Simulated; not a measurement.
# Cu2ZnSnSe4, PBEsol: a self-consistent calculation at fixed positions

Program: an electronic-structure code (development build), plane waves with its own PAW datasets. The cell is a known structure type with other elements put in, at an estimated volume. It was generated, and needn't be a real material.

## Input

Lengths are in Å, energies in eV and positions fractional. Keys for the starting density, mixing and convergence are left out.

```yaml
crystal:
  lattice:
    - [0.0, 5.630753, 0.0]
    - [5.630753, 0.0, 0.0]
    - [2.815377, 2.815377, -5.621013]
  atoms:
    - { symbol: Cu, position: [0.0, 0.0, 0.0], spin: 1, spin_axis: [0.55279, -0.04987, 0.83183] }
    - { symbol: Cu, position: [0.75, 0.25, 0.5], spin: 1, spin_axis: [-0.6915, 0.4264, -0.5831] }
    - { symbol: Zn, position: [0.25, 0.75, 0.5] }
    - { symbol: Sn, position: [0.5, 0.5, 0.0] }
    - { symbol: Se, position: [0.37161, 0.88441, 0.74358] }
    - { symbol: Se, position: [0.11559, 0.11519, 0.25642] }
    - { symbol: Se, position: [0.88481, 0.37201, 0.74358] }
    - { symbol: Se, position: [0.62799, 0.62839, 0.25642] }
kpoints:
  mp_grid: { grid: [4, 4, 3], shift: [0.0, 0.0, 0.0] }
magnetization:
  noncollinear: true
  spin_orbit: false
scf:
  occupations: { method: fermi_dirac, width: 0.099 }
hamiltonian:
  pseudopotentials: { kind: paw }
  xc: pbesol
total_charge: -1
basis:
  ecutwfc: 420
```

## Result

- Free energy: -44097.7052 eV per cell, -5512.2131 eV per atom (its zero depends on the PAW datasets)
- Energy extrapolated to zero smearing: -44097.6572 eV per cell
- Valence electrons: 129
- k-points at the start of the run: 26
- Spin: spinor wavefunctions, with every site's spin moment under 0.01 μB

Electrons near each atom are the smooth valence density's integral over a sphere (radii in Å: Cu 1.40, Zn 1.40, Sn 1.40, Se 1.40). The spheres may overlap, only waves up to 11 Å⁻¹ are summed, and the values aren't ionic charges.

| Atom | Electrons |
|---|---|
| Cu 1 | 18.66 |
| Cu 2 | 18.64 |
| Zn 3 | 11.47 |
| Sn 4 | 12.53 |
| Se 5 | 15.24 |
| Se 6 | 15.24 |
| Se 7 | 15.24 |
| Se 8 | 15.24 |

Long-wave Fourier components of the smooth valence density, as its integral over the cell times exp(-iG·r), in electrons:

| h k l | d, Å | Re | Im |
|---|---|---|---|
| 0 0 1 | 5.621 | -1.31 | 0.00 |
| 0 1 0 | 5.035 | 7.54 | -6.75 |
| 0 1 1 | 5.035 | 7.54 | 6.75 |
| 1 0 0 | 5.035 | 7.54 | 6.75 |
| 1 0 1 | 5.035 | 7.54 | -6.75 |
| 1 -1 0 | 3.982 | 0.44 | 0.00 |
| 1 1 1 | 3.982 | 0.44 | 0.00 |
| 1 -1 1 | 3.249 | 47.6 | -45.7 |
| 1 -1 -1 | 3.249 | 47.6 | 45.7 |
| 1 1 0 | 3.249 | 47.6 | -45.7 |
| 1 1 2 | 3.249 | 47.6 | 45.7 |
| 0 1 2 | 3.120 | 5.13 | -6.31 |
| 0 1 -1 | 3.120 | 5.13 | 6.31 |
| 1 0 2 | 3.120 | 5.13 | 6.31 |

This state isn't known to be the ground state.
